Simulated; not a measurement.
# RbHgN3O6, a composed functional: a self-consistent calculation at fixed positions

Program: an electronic-structure code (development build), plane waves with its own PAW datasets. The cell is strained, with displaced atoms. It was generated, and needn't be a real material.

## Input

Lengths are in Å, energies in eV and positions fractional. Keys for the starting density, mixing and convergence are left out.

```yaml
crystal:
  lattice:
    - [5.497752, -0.094368, -0.057224]
    - [-0.094368, 5.452951, -0.01396]
    - [-0.057224, -0.01396, 5.439546]
  atoms:
    - { symbol: Rb, position: [0.994584, 0.007577, 0.011073] }
    - { symbol: Hg, position: [0.502685, 0.492043, 0.509592] }
    - { symbol: "N", position: [0.011899, 0.50408, 0.49751] }
    - { symbol: "N", position: [0.487222, 0.004927, 0.492688] }
    - { symbol: "N", position: [0.503682, 0.50677, 0.99877] }
    - { symbol: O, position: [0.001774, 0.225748, 0.488141] }
    - { symbol: O, position: [0.99559, 0.75567, 0.519201] }
    - { symbol: O, position: [0.491568, 0.009656, 0.22558] }
    - { symbol: O, position: [0.516248, 0.005274, 0.764774] }
    - { symbol: O, position: [0.243455, 0.511486, 0.01519] }
    - { symbol: O, position: [0.761282, 0.503244, 0.009628] }
kpoints:
  mp_grid: { grid: [4, 4, 4], shift: [0.5, 0.5, 0.5] }
magnetization:
  spin_polarized: false
scf:
  occupations: { method: fermi_dirac }
  lower_state_search: "off"
hamiltonian:
  pseudopotentials: { kind: paw }
  xc: { exchange: { pbe: 0.17, b88: 0.83 }, correlation: pbe }
basis:
  ecutwfc: 420
```

## Result

- Free energy: -21667.0108 eV per cell, -1969.7283 eV per atom (its zero depends on the PAW datasets)
- Energy extrapolated to zero smearing: -21666.7830 eV per cell
- Valence electrons: 80
- k-points at the start of the run: 32
- Spin: not polarised

Electrons near each atom are the smooth valence density's integral over a sphere (radii in Å: Rb 1.40, Hg 1.40, N 1.02, O 0.95). The spheres may overlap, only waves up to 11 Å⁻¹ are summed, and the values aren't ionic charges.

| Atom | Electrons |
|---|---|
| Rb 1 | 7.48 |
| Hg 2 | 18.45 |
| N 3 | 4.90 |
| N 4 | 4.80 |
| N 5 | 4.95 |
| O 6 | 5.42 |
| O 7 | 5.57 |
| O 8 | 5.49 |
| O 9 | 5.45 |
| O 10 | 5.50 |
| O 11 | 5.53 |

Long-wave Fourier components of the smooth valence density, as its integral over the cell times exp(-iG·r), in electrons:

| h k l | d, Å | Re | Im |
|---|---|---|---|
| 1 0 0 | 5.494 | -13.9 | 0.26 |
| 0 1 0 | 5.450 | -13.4 | -1.01 |
| 0 0 1 | 5.439 | -13.2 | -0.21 |
| 1 -1 0 | 3.938 | 7.21 | -0.93 |
| 1 0 -1 | 3.907 | 7.19 | 1.71 |
| 0 1 -1 | 3.861 | 8.12 | 1.67 |
| 0 1 1 | 3.839 | 6.01 | 0.42 |
| 1 0 1 | 3.825 | 5.09 | -0.49 |
| 1 1 0 | 3.804 | 7.16 | 1.09 |
| 1 -1 -1 | 3.207 | -2.05 | 0.66 |
| 1 -1 1 | 3.173 | -1.51 | 2.19 |
| 1 1 -1 | 3.145 | 0.30 | -1.51 |
| 1 1 1 | 3.091 | -2.33 | -0.02 |
| 2 0 0 | 2.747 | 31.5 | -0.23 |

This state isn't known to be the ground state.
